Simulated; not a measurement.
# Br8PdGa2, a composed functional: a self-consistent calculation at fixed positions

Program: an electronic-structure code (development build), plane waves with its own PAW datasets. The cell is strained, with displaced atoms. It was generated, and needn't be a real material.

## Input

Lengths are in Å, energies in eV and positions fractional. Keys for the starting density, mixing and convergence are left out.

```yaml
crystal:
  lattice:
    - [6.476411, 4.028066, -0.029204]
    - [6.426726, -3.950118, 0.016023]
    - [0.580151, 0.043742, -7.256035]
  atoms:
    - { symbol: Br, position: [0.375078, 0.887081, 0.814752] }
    - { symbol: Br, position: [0.124034, 0.647734, 0.172926] }
    - { symbol: Br, position: [0.697189, 0.110389, 0.115582] }
    - { symbol: Br, position: [0.876567, 0.344356, 0.829209] }
    - { symbol: Br, position: [0.415678, 0.369578, 0.727445] }
    - { symbol: Br, position: [0.691386, 0.563791, 0.276783] }
    - { symbol: Pd, position: [0.006606, 0.017471, 0.007359] }
    - { symbol: Br, position: [0.164949, 0.158691, 0.397742] }
    - { symbol: Br, position: [0.840951, 0.836367, 0.670741] }
    - { symbol: Ga, position: [0.204326, 0.216805, 0.639683] }
    - { symbol: Ga, position: [0.741083, 0.79262, 0.348902] }
kpoints:
  mp_grid: { grid: [3, 3, 3], shift: [0.5, 0.5, 0.0] }
magnetization:
  spin_polarized: false
scf:
  occupations: { method: cold, width: 0.0727 }
  lower_state_search: "off"
hamiltonian:
  pseudopotentials: { kind: paw }
  xc: { exchange: pbe, correlation: pbe }
basis:
  ecutwfc: 420
```

## Result

- Free energy: -36807.7687 eV per cell, -3346.1608 eV per atom (its zero depends on the PAW datasets)
- Energy extrapolated to zero smearing: -36807.7687 eV per cell
- Valence electrons: 100
- k-points at the start of the run: 14
- Spin: not polarised

Electrons near each atom are the smooth valence density's integral over a sphere (radii in Å: Br 1.40, Pd 1.40, Ga 1.40). The spheres may overlap, only waves up to 11 Å⁻¹ are summed, and the values aren't ionic charges.

| Atom | Electrons |
|---|---|
| Br 1 | 6.01 |
| Br 2 | 5.94 |
| Br 3 | 6.16 |
| Br 4 | 6.04 |
| Br 5 | 6.01 |
| Br 6 | 6.29 |
| Pd 7 | 17.21 |
| Br 8 | 6.49 |
| Br 9 | 5.95 |
| Ga 10 | 12.51 |
| Ga 11 | 12.08 |

Long-wave Fourier components of the smooth valence density, as its integral over the cell times exp(-iG·r), in electrons:

| h k l | d, Å | Re | Im |
|---|---|---|---|
| 0 0 1 | 7.255 | 4.92 | 2.13 |
| 1 0 0 | 6.814 | 20.3 | 3.42 |
| 0 1 0 | 6.745 | 20.6 | -3.84 |
| 1 1 0 | 6.430 | -6.19 | -5.69 |
| 1 0 1 | 5.102 | 29.9 | 1.07 |
| 0 1 1 | 5.023 | 29.6 | 1.16 |
| 1 1 1 | 5.017 | 37.4 | 2.63 |
| 0 1 -1 | 4.861 | -6.81 | -2.34 |
| 1 0 -1 | 4.842 | -6.18 | 4.61 |
| 1 1 -1 | 4.630 | 25.3 | 2.75 |
| 1 -1 0 | 3.989 | 32.9 | 2.57 |
| 2 1 0 | 3.794 | 1.54 | -4.51 |
| 1 2 0 | 3.758 | -3.23 | -6.08 |
| 0 0 2 | 3.627 | -6.29 | -1.94 |

This state isn't known to be the ground state.
